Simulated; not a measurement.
# Nb8Pt8Si7, r2SCAN: a self-consistent calculation at fixed positions

Program: an electronic-structure code (development build), plane waves with its own PAW datasets. The cell is a crystal's, with a point defect. It was generated, and needn't be a real material.

## Input

Lengths are in Å, energies in eV and positions fractional. Keys for the starting density, mixing and convergence are left out.

```yaml
crystal:
  lattice:
    - [6.465473, 0.048535, 0.070558]
    - [0.057794, 7.552582, -0.077873]
    - [0.080958, -0.075037, 7.335134]
  atoms:
    - { symbol: Nb, position: [0.022472, 0.125504, 0.172443] }
    - { symbol: Nb, position: [0.023085, 0.625131, 0.167782] }
    - { symbol: Nb, position: [0.475009, 0.370471, 0.668546] }
    - { symbol: Nb, position: [0.471213, 0.874691, 0.670145] }
    - { symbol: Nb, position: [0.524869, 0.125073, 0.332236] }
    - { symbol: Nb, position: [0.53092, 0.627946, 0.329841] }
    - { symbol: Nb, position: [0.978967, 0.374634, 0.830392] }
    - { symbol: Nb, position: [0.973176, 0.868979, 0.829398] }
    - { symbol: Pt, position: [0.156337, 0.123422, 0.564526] }
    - { symbol: Pt, position: [0.151104, 0.62397, 0.565377] }
    - { symbol: Pt, position: [0.340703, 0.376921, 0.061644] }
    - { symbol: Pt, position: [0.338813, 0.877667, 0.064211] }
    - { symbol: Pt, position: [0.651676, 0.125726, 0.93828] }
    - { symbol: Pt, position: [0.655842, 0.622724, 0.942224] }
    - { symbol: Pt, position: [0.854244, 0.375466, 0.436984] }
    - { symbol: Pt, position: [0.852511, 0.875856, 0.435974] }
    - { symbol: Si, position: [0.772846, 0.130737, 0.63175] }
    - { symbol: Si, position: [0.767148, 0.628687, 0.630873] }
    - { symbol: Si, position: [0.733323, 0.368753, 0.126554] }
    - { symbol: Si, position: [0.737079, 0.873726, 0.132506] }
    - { symbol: Si, position: [0.268815, 0.130229, 0.869443] }
    - { symbol: Si, position: [0.264849, 0.62044, 0.868901] }
    - { symbol: Si, position: [0.227375, 0.370987, 0.373512] }
kpoints:
  mp_grid: { grid: [3, 3, 3], shift: [0.5, 0.0, 0.0] }
magnetization:
  spin_polarized: false
scf:
  occupations: { method: fermi_dirac }
  lower_state_search: "off"
hamiltonian:
  pseudopotentials: { kind: paw }
  xc: r2scan
basis:
  ecutwfc: 500
```

## Result

- Free energy: -141294.7502 eV per cell, -6143.2500 eV per atom (its zero depends on the PAW datasets)
- Energy extrapolated to zero smearing: -141294.5697 eV per cell
- Valence electrons: 276
- k-points at the start of the run: 14
- Spin: not polarised

Electrons near each atom are the smooth valence density's integral over a sphere (radii in Å: Nb 1.40, Pt 1.40, Si 1.40). The spheres may overlap, only waves up to 11 Å⁻¹ are summed, and the values aren't ionic charges.

| Atom | Electrons |
|---|---|
| Nb 1 | 11.28 |
| Nb 2 | 11.28 |
| Nb 3 | 11.35 |
| Nb 4 | 11.23 |
| Nb 5 | 11.26 |
| Nb 6 | 11.22 |
| Nb 7 | 11.37 |
| Nb 8 | 11.32 |
| Pt 9 | 17.31 |
| Pt 10 | 17.31 |
| Pt 11 | 17.44 |
| Pt 12 | 17.21 |
| Pt 13 | 17.43 |
| Pt 14 | 17.41 |
| Pt 15 | 17.44 |
| Pt 16 | 17.32 |
| Si 17 | 4.11 |
| Si 18 | 4.10 |
| Si 19 | 4.13 |
| Si 20 | 4.11 |
| Si 21 | 4.15 |
| Si 22 | 4.13 |
| Si 23 | 4.16 |

Long-wave Fourier components of the smooth valence density, as the integral over the cell of the density times exp(-iG·r), in electrons:

| h k l | d, Å | Re | Im |
|---|---|---|---|
| 0 1 0 | 7.551 | -2.34 | -2.63 |
| 0 0 1 | 7.333 | 2.35 | 2.13 |
| 1 0 0 | 6.464 | 2.45 | 1.69 |
| 0 1 -1 | 5.316 | 1.12 | 0.67 |
| 0 1 1 | 5.207 | -0.55 | 2.20 |
| 1 1 0 | 4.948 | -3.58 | 1.81 |
| 1 0 1 | 4.903 | -22.2 | -1.60 |
| 1 -1 0 | 4.873 | 1.18 | 0.23 |
| 1 0 -1 | 4.796 | -27.8 | -1.08 |
| 1 -1 1 | 4.116 | 0.89 | -2.92 |
| 1 1 1 | 4.108 | 0.93 | 0.33 |
| 1 1 -1 | 4.095 | 1.75 | -1.06 |
| 1 -1 -1 | 4.003 | -2.41 | 0.34 |
| 0 2 0 | 3.775 | -0.48 | -1.68 |

This state isn't known to be the ground state.
